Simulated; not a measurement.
# RbO2, r2SCAN: a self-consistent calculation at fixed positions

Program: an electronic-structure code (development build), plane waves with its own PAW datasets. The cell is a crystal's, with a point defect. It was generated, and needn't be a real material.

## Input

Lengths are in Å, energies in eV and positions fractional. Keys for the starting density, mixing and convergence are left out.

```yaml
crystal:
  lattice:
    - [3.484862, -0.034792, 0.030855]
    - [-1.772562, 3.127421, -0.046423]
    - [-1.695139, 0.987564, 6.651491]
  atoms:
    - { symbol: Rb, position: [0.990872, 0.997768, 0.006352] }
    - { symbol: O, position: [0.215365, 0.786475, 0.67526] }
    - { symbol: O, position: [0.799231, 0.24862, 0.32329] }
kpoints:
  mp_grid: { grid: [6, 6, 3], shift: [0.5, 0.0, 0.5] }
magnetization:
  spin_polarized: false
scf:
  occupations: { method: gaussian, width: 0.0524 }
  lower_state_search: "off"
hamiltonian:
  pseudopotentials: { kind: paw }
  xc: r2scan
basis:
  ecutwfc: 500
```

## Result

- Free energy: -4405.3881 eV per cell, -1468.4627 eV per atom (its zero depends on the PAW datasets)
- Energy extrapolated to zero smearing: -4405.3761 eV per cell
- Valence electrons: 21
- k-points at the start of the run: 54
- Spin: not polarised

Electrons near each atom are the smooth valence density's integral over a sphere (radii in Å: Rb 1.40, O 0.95). The spheres may overlap, only waves up to 11 Å⁻¹ are summed, and the values aren't ionic charges.

| Atom | Electrons |
|---|---|
| Rb 1 | 7.47 |
| O 2 | 5.16 |
| O 3 | 5.17 |

Long-wave Fourier components of the smooth valence density, as the integral over the cell of the density times exp(-iG·r), in electrons:

| h k l | d, Å | Re | Im |
|---|---|---|---|
| 0 0 1 | 6.676 | 2.06 | -0.32 |
| 0 0 2 | 3.338 | -0.87 | -0.42 |
| 0 1 0 | 3.082 | 5.34 | -0.06 |
| 1 -1 -1 | 3.018 | 4.89 | 0.38 |
| 1 0 0 | 2.983 | 6.36 | 0.14 |
| 0 1 1 | 2.953 | -3.90 | 0.74 |
| 1 -1 0 | 2.951 | -3.82 | -0.33 |
| 1 0 -1 | 2.882 | -4.26 | 0.80 |
| 0 1 -1 | 2.665 | 10.1 | -0.56 |
| 1 0 1 | 2.589 | 9.13 | -0.18 |
| 1 -1 -2 | 2.586 | 9.91 | 0.78 |
| 1 -1 1 | 2.464 | 8.44 | 0.39 |
| 0 1 2 | 2.433 | 8.11 | -0.71 |
| 1 0 -2 | 2.402 | 7.20 | 0.15 |

This state isn't known to be the ground state.
